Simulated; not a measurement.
# TiS2Li, a composed functional: a self-consistent calculation at fixed positions

Program: an electronic-structure code (development build), plane waves with its own PAW datasets. The cell is strained, with displaced atoms. It was generated, and needn't be a real material.

## Input

Lengths are in Å, energies in eV and positions fractional. Keys for the starting density, mixing and convergence are left out.

```yaml
crystal:
  lattice:
    - [1.774556, 3.026677, -0.003817]
    - [-1.766104, 3.021797, -0.001624]
    - [-0.003923, -0.00562, 6.285017]
  atoms:
    - { symbol: Ti, position: [0.013198, 0.960209, 0.995187], spin: 1.0 }
    - { symbol: S, position: [0.288931, 0.380475, 0.225322] }
    - { symbol: S, position: [0.609106, 0.689171, 0.764328] }
    - { symbol: Li, position: [0.010766, 0.982773, 0.507829] }
kpoints:
  mp_grid: { grid: [6, 6, 3], shift: [0, 0, 0] }
magnetization:
  spin_polarized: true
scf:
  occupations: { method: cold, width: 0.1122 }
hamiltonian:
  pseudopotentials: { kind: paw }
  xc: { exchange: pbe, correlation: pbe, exx: { coeff: 0.292 } }
basis:
  ecutwfc: 420
```

## Result

- Free energy: -4515.9603 eV per cell, -1128.9901 eV per atom (its zero depends on the PAW datasets)
- Energy extrapolated to zero smearing: -4515.9603 eV per cell
- Valence electrons: 27
- k-points at the start of the run: 56
- Spin: collinear
- Total spin moment of the cell: about 1.0 μB

Electrons near each atom are the smooth valence density's integral over a sphere (radii in Å: Ti 1.40, S 1.32, Li 1.40). The spheres may overlap, only waves up to 11 Å⁻¹ are summed, and the values aren't ionic charges. The spin moments are the program's own, from other spheres that don't overlap.

| Atom | Electrons | Spin moment, μB |
|---|---|---|
| Ti 1 | 10.96 | 0.75 |
| S 2 | 5.50 | -0.01 |
| S 3 | 5.51 | 0.00 |
| Li 4 | 2.69 | 0.00 |

Long-wave Fourier components of the smooth valence density, as its integral over the cell times exp(-iG·r), in electrons:

| h k l | d, Å | Re | Im |
|---|---|---|---|
| 0 0 1 | 6.285 | 9.08 | 0.48 |
| 0 0 2 | 3.143 | 3.64 | -0.12 |
| 1 0 0 | 3.059 | 6.37 | -1.72 |
| 0 1 0 | 3.052 | 5.92 | 2.77 |
| 1 1 0 | 3.024 | 6.91 | 1.07 |
| 1 0 -1 | 2.753 | 8.30 | 0.27 |
| 1 0 1 | 2.749 | 1.16 | -1.61 |
| 0 1 1 | 2.745 | 0.79 | 2.56 |
| 0 1 -1 | 2.745 | 8.12 | 0.34 |
| 1 1 -1 | 2.727 | 0.59 | 0.47 |
| 1 1 1 | 2.723 | 8.57 | 1.85 |
| 1 0 -2 | 2.194 | 8.53 | -0.24 |
| 1 0 2 | 2.190 | 7.46 | -0.16 |
| 0 1 2 | 2.189 | 7.36 | 1.56 |

This state isn't known to be the ground state.
